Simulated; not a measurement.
# CeB6, PBE: a self-consistent calculation at fixed positions

Program: an electronic-structure code (development build), plane waves with its own PAW datasets. The cell matches entry 2103136 of the Crystallography Open Database, at 1.022 times its volume per atom.

## Input

Lengths are in Å, energies in eV and positions fractional. Keys for the starting density, mixing and convergence are left out.

```yaml
crystal:
  lattice:
    - [4.17115495, 0.0, 0.0]
    - [0.0, 4.17115495, 0.0]
    - [0.0, 0.0, 4.17115495]
  atoms:
    - { symbol: Ce, position: [0.5, 0.5, 0.5] }
    - { symbol: B, position: [0.0, 0.0, 0.2989] }
    - { symbol: B, position: [0.0, 0.0, 0.7011] }
    - { symbol: B, position: [0.2989, 0.0, 0.0] }
    - { symbol: B, position: [0.7011, 0.0, 0.0] }
    - { symbol: B, position: [0.0, 0.2989, 0.0] }
    - { symbol: B, position: [0.0, 0.7011, 0.0] }
kpoints:
  mp_grid: { grid: [4, 4, 4], shift: [0.5, 0.5, 0.5] }
magnetization:
  spin_polarized: true
scf:
  occupations: { method: fermi_dirac, width: 0.0204 }
hamiltonian:
  pseudopotentials: { kind: paw }
  xc: pbe
basis:
  ecutwfc: 420
```

## Result

- Free energy: -7514.6523 eV per cell, -1073.5218 eV per atom (its zero depends on the PAW datasets)
- Energy extrapolated to zero smearing: -7514.6495 eV per cell
- Valence electrons: 30
- k-points at the start of the run: 32 (the crystal's symmetry wasn't imposed)
- Spin: collinear
- Total spin moment of the cell: about 1.2 μB

Electrons near each atom are the smooth valence density's integral over a sphere (radii in Å: Ce 1.40, B 1.15). The spheres may overlap, only waves up to 11 Å⁻¹ are summed, and the values aren't ionic charges. The spin moments are the program's own, from other spheres that don't overlap.

| Atom | Electrons | Spin moment, μB |
|---|---|---|
| Ce 1 | 9.27 | 1.01 |
| B 2 | 3.55 | 0.00 |
| B 3 | 3.55 | 0.00 |
| B 4 | 3.55 | 0.00 |
| B 5 | 3.55 | 0.00 |
| B 6 | 3.55 | 0.00 |
| B 7 | 3.55 | 0.00 |

Long-wave Fourier components of the smooth valence density, as its integral over the cell times exp(-iG·r), in electrons:

| h k l | d, Å | Re | Im |
|---|---|---|---|
| 0 0 1 | 4.171 | -0.07 | 0.00 |
| 0 1 0 | 4.171 | -0.07 | 0.00 |
| 1 0 0 | 4.171 | -0.07 | 0.00 |
| 0 1 1 | 2.950 | 5.50 | 0.00 |
| 0 1 -1 | 2.950 | 5.50 | 0.00 |
| 1 0 1 | 2.950 | 5.50 | 0.00 |
| 1 0 -1 | 2.950 | 5.50 | 0.00 |
| 1 1 0 | 2.950 | 5.50 | 0.00 |
| 1 -1 0 | 2.950 | 5.50 | 0.00 |
| 1 1 1 | 2.408 | -4.68 | 0.00 |
| 1 1 -1 | 2.408 | -4.68 | 0.00 |
| 1 -1 1 | 2.408 | -4.68 | 0.00 |
| 1 -1 -1 | 2.408 | -4.68 | 0.00 |
| 0 0 2 | 2.086 | 3.38 | 0.00 |

This state isn't known to be the ground state. An open f shell has many self-consistent states, and a run often ends in a higher one.
